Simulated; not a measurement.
# S8Tm4K2Cu2, r2SCAN: a self-consistent calculation at fixed positions

Program: an electronic-structure code (development build), plane waves with its own PAW datasets. The cell is a known structure type with other elements put in, at an estimated volume. It was generated, and needn't be a real material.

## Input

Lengths are in Å, energies in eV and positions fractional. Keys for the starting density, mixing and convergence are left out.

```yaml
crystal:
  lattice:
    - [3.99032845, 0.0, 0.0]
    - [1.99516473, -6.75009114, 0.0]
    - [0.0, 0.0, -13.78769735]
  atoms:
    - { symbol: S, position: [0.43253, 0.13494, 0.75] }
    - { symbol: S, position: [0.56747, 0.86506, 0.25] }
    - { symbol: Tm, position: [0.36587, 0.26826, 0.93709] }
    - { symbol: Tm, position: [0.63413, 0.73174, 0.43709] }
    - { symbol: Tm, position: [0.63413, 0.73174, 0.06291] }
    - { symbol: Tm, position: [0.36587, 0.26826, 0.56291] }
    - { symbol: K, position: [0.1095, 0.781, 0.75] }
    - { symbol: K, position: [0.8905, 0.219, 0.25] }
    - { symbol: Cu, position: [0.83765, 0.3247, 0.75] }
    - { symbol: Cu, position: [0.16235, 0.6753, 0.25] }
    - { symbol: S, position: [0.26412, 0.47176, 0.38886] }
    - { symbol: S, position: [0.73588, 0.52824, 0.88886] }
    - { symbol: S, position: [0.73588, 0.52824, 0.61114] }
    - { symbol: S, position: [0.26412, 0.47176, 0.11114] }
    - { symbol: S, position: [0.0, 0.0, 0.0] }
    - { symbol: S, position: [0.0, 0.0, 0.5] }
kpoints:
  mp_grid: { grid: [5, 3, 2], shift: [0.0, 0.5, 0.5] }
magnetization:
  spin_polarized: false
scf:
  occupations: { method: fermi_dirac, width: 0.0419 }
  lower_state_search: standard
hamiltonian:
  pseudopotentials: { kind: paw }
  xc: r2scan
basis:
  ecutwfc: 500
```

## Result

- Free energy: -75308.7753 eV per cell, -4706.7985 eV per atom (its zero depends on the PAW datasets)
- Energy extrapolated to zero smearing: -75308.5977 eV per cell
- Valence electrons: 196
- k-points at the start of the run: 8
- Spin: not polarised

Electrons near each atom are the smooth valence density's integral over a sphere (radii in Å: S 1.32, Tm 1.40, K 1.40, Cu 1.40). The spheres may overlap, only waves up to 11 Å⁻¹ are summed, and the values aren't ionic charges.

| Atom | Electrons |
|---|---|
| S 1 | 5.42 |
| S 2 | 5.42 |
| Tm 3 | 20.76 |
| Tm 4 | 20.76 |
| Tm 5 | 20.76 |
| Tm 6 | 20.76 |
| K 7 | 7.86 |
| K 8 | 7.86 |
| Cu 9 | 18.60 |
| Cu 10 | 18.60 |
| S 11 | 5.41 |
| S 12 | 5.41 |
| S 13 | 5.41 |
| S 14 | 5.41 |
| S 15 | 5.33 |
| S 16 | 5.33 |

Long-wave Fourier components of the smooth valence density, as its integral over the cell times exp(-iG·r), in electrons:

| h k l | d, Å | Re | Im |
|---|---|---|---|
| 0 0 2 | 6.894 | 11.1 | 0.00 |
| 0 1 0 | 6.750 | -25.9 | 0.00 |
| 0 1 1 | 6.062 | 53.0 | 0.00 |
| 0 1 -1 | 6.062 | -53.0 | 0.00 |
| 0 1 2 | 4.823 | 6.43 | 0.00 |
| 0 1 -2 | 4.823 | 6.43 | 0.00 |
| 1 1 0 | 3.827 | -21.5 | 0.00 |
| 1 0 0 | 3.827 | -21.5 | 0.00 |
| 0 1 3 | 3.799 | 40.7 | 0.00 |
| 0 1 -3 | 3.799 | -40.7 | 0.00 |
| 1 0 1 | 3.687 | -5.44 | 0.00 |
| 1 0 -1 | 3.687 | 5.44 | 0.00 |
| 1 1 1 | 3.687 | 5.44 | 0.00 |
| 1 1 -1 | 3.687 | -5.44 | 0.00 |

This state isn't known to be the ground state.
